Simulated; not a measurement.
# ErSb, PBE0: a self-consistent calculation at fixed positions

Program: an electronic-structure code (development build), plane waves with its own PAW datasets. The cell is a known structure type with other elements put in, at an estimated volume. It was generated, and needn't be a real material.

## Input

Lengths are in Å, energies in eV and positions fractional. Keys for the starting density, mixing and convergence are left out.

```yaml
crystal:
  lattice:
    - [0.0, 3.07681, 3.07681]
    - [3.07681, 0.0, 3.07681]
    - [3.07681, 3.07681, 0.0]
  atoms:
    - { symbol: Er, position: [0.0, 0.0, 0.0] }
    - { symbol: Sb, position: [0.5, 0.5, 0.5] }
kpoints:
  mp_grid: { grid: [3, 3, 3], shift: [0, 0, 0] }
magnetization:
  spin_polarized: false
scf:
  occupations: { method: cold, width: 0.1945 }
hamiltonian:
  pseudopotentials: { kind: paw }
  xc: pbe0
basis:
  ecutwfc: 420
```

## Result

The hybrid ran on the mesh above. Its free energy and density were then corrected to a 5×5×5 mesh, by adding the change that a PBE run showed between the two meshes.

- Free energy: -18571.7188 eV per cell, -9285.8594 eV per atom (its zero depends on the PAW datasets)
- Valence electrons: 37
- k-points at the start of the run: 4
- Spin: not polarised

Electrons near each atom are the smooth valence density's integral over a sphere (radii in Å: Er 1.40, Sb 1.40). The spheres may overlap, only waves up to 11 Å⁻¹ are summed, and the values aren't ionic charges.

| Atom | Electrons |
|---|---|
| Er 1 | 20.04 |
| Sb 2 | 13.28 |

Long-wave Fourier components of the smooth valence density, as its integral over the cell times exp(-iG·r), in electrons:

| h k l | d, Å | Re | Im |
|---|---|---|---|
| 1 1 1 | 3.553 | 5.90 | 0.00 |
| 0 0 1 | 3.553 | 5.90 | 0.00 |
| 0 1 0 | 3.553 | 5.90 | 0.00 |
| 1 0 0 | 3.553 | 5.90 | 0.00 |
| 0 1 1 | 3.077 | 23.9 | 0.00 |
| 1 0 1 | 3.077 | 23.9 | 0.00 |
| 1 1 0 | 3.077 | 23.9 | 0.00 |
| 0 1 -1 | 2.176 | 17.7 | 0.00 |
| 1 0 -1 | 2.176 | 17.7 | 0.00 |
| 1 1 2 | 2.176 | 17.7 | 0.00 |
| 1 2 1 | 2.176 | 17.7 | 0.00 |
| 1 -1 0 | 2.176 | 17.7 | 0.00 |
| 2 1 1 | 2.176 | 17.7 | 0.00 |
| 0 1 2 | 1.855 | 4.18 | 0.00 |

A later search on this cell and these settings reached a lower state, so the state above isn't the ground state.
